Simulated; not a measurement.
# NdO3, a composed functional: a self-consistent calculation at fixed positions

Program: an electronic-structure code (development build), plane waves with its own PAW datasets. The system is an isolated atom, molecule or cluster in a periodic box.

## Input

Lengths are in Å, energies in eV and positions fractional. Keys for the starting density, mixing and convergence are left out.

```yaml
crystal:
  lattice:
    - [12.522741, 0.0, 0.0]
    - [0.0, 10.737709, 0.0]
    - [0.0, 0.0, 10.55216]
  atoms:
    - { symbol: Nd, position: [0.469443916, 0.44805916, 0.583601427], spin: 3 }
    - { symbol: O, position: [0.35087402, 0.409203158, 0.416398573] }
    - { symbol: O, position: [0.64912598, 0.415089473, 0.560961034] }
    - { symbol: O, position: [0.520248506, 0.590796842, 0.432388395] }
kpoints:
  mp_grid: { grid: [1, 1, 1], shift: [0.0, 0.0, 0.0] }
magnetization:
  spin_polarized: true
scf:
  occupations: { method: gaussian, width: 0.013 }
hamiltonian:
  pseudopotentials: { kind: paw }
  xc: { exchange: r2scan, correlation: pbe }
basis:
  ecutwfc: 500
```

## Result

- Free energy: -9042.6526 eV per cell, -2260.6632 eV per atom (its zero depends on the PAW datasets)
- Energy extrapolated to zero smearing: -9042.6526 eV per cell
- Valence electrons: 32
- k-points at the start of the run: 1
- Spin: collinear
- Total spin moment of the cell: about 0.0 μB

Electrons near each atom are the smooth valence density's integral over a sphere (radii in Å: Nd 1.40, O 0.95). The spheres may overlap, only waves up to 11 Å⁻¹ are summed, and the values aren't ionic charges. The spin moments are the program's own, from other spheres that don't overlap.

| Atom | Electrons | Spin moment, μB |
|---|---|---|
| Nd 1 | 11.53 | 3.00 |
| O 2 | 5.34 | -1.02 |
| O 3 | 5.35 | -0.95 |
| O 4 | 5.33 | -1.03 |

Long-wave Fourier components of the smooth valence density, as its integral over the cell times exp(-iG·r), in electrons:

| h k l | d, Å | Re | Im |
|---|---|---|---|
| 1 0 0 | 12.523 | -25.6 | -1.48 |
| 0 1 0 | 10.738 | -27.2 | -7.03 |
| 0 0 1 | 10.552 | -27.3 | 2.57 |
| 1 1 0 | 8.151 | 20.7 | 5.42 |
| 1 -1 0 | 8.151 | 23.2 | -2.83 |
| 1 0 1 | 8.069 | 18.9 | -1.78 |
| 1 0 -1 | 8.069 | 24.8 | 3.55 |
| 0 1 1 | 7.526 | 25.9 | 3.23 |
| 0 1 -1 | 7.526 | 20.5 | 8.54 |
| 1 1 1 | 6.451 | -18.1 | 0.56 |
| 1 1 -1 | 6.451 | -17.3 | -8.87 |
| 1 -1 1 | 6.451 | -14.5 | 3.25 |
| 1 -1 -1 | 6.451 | -24.7 | 1.93 |
| 2 0 0 | 6.261 | 12.2 | 2.54 |

This state isn't known to be the ground state.
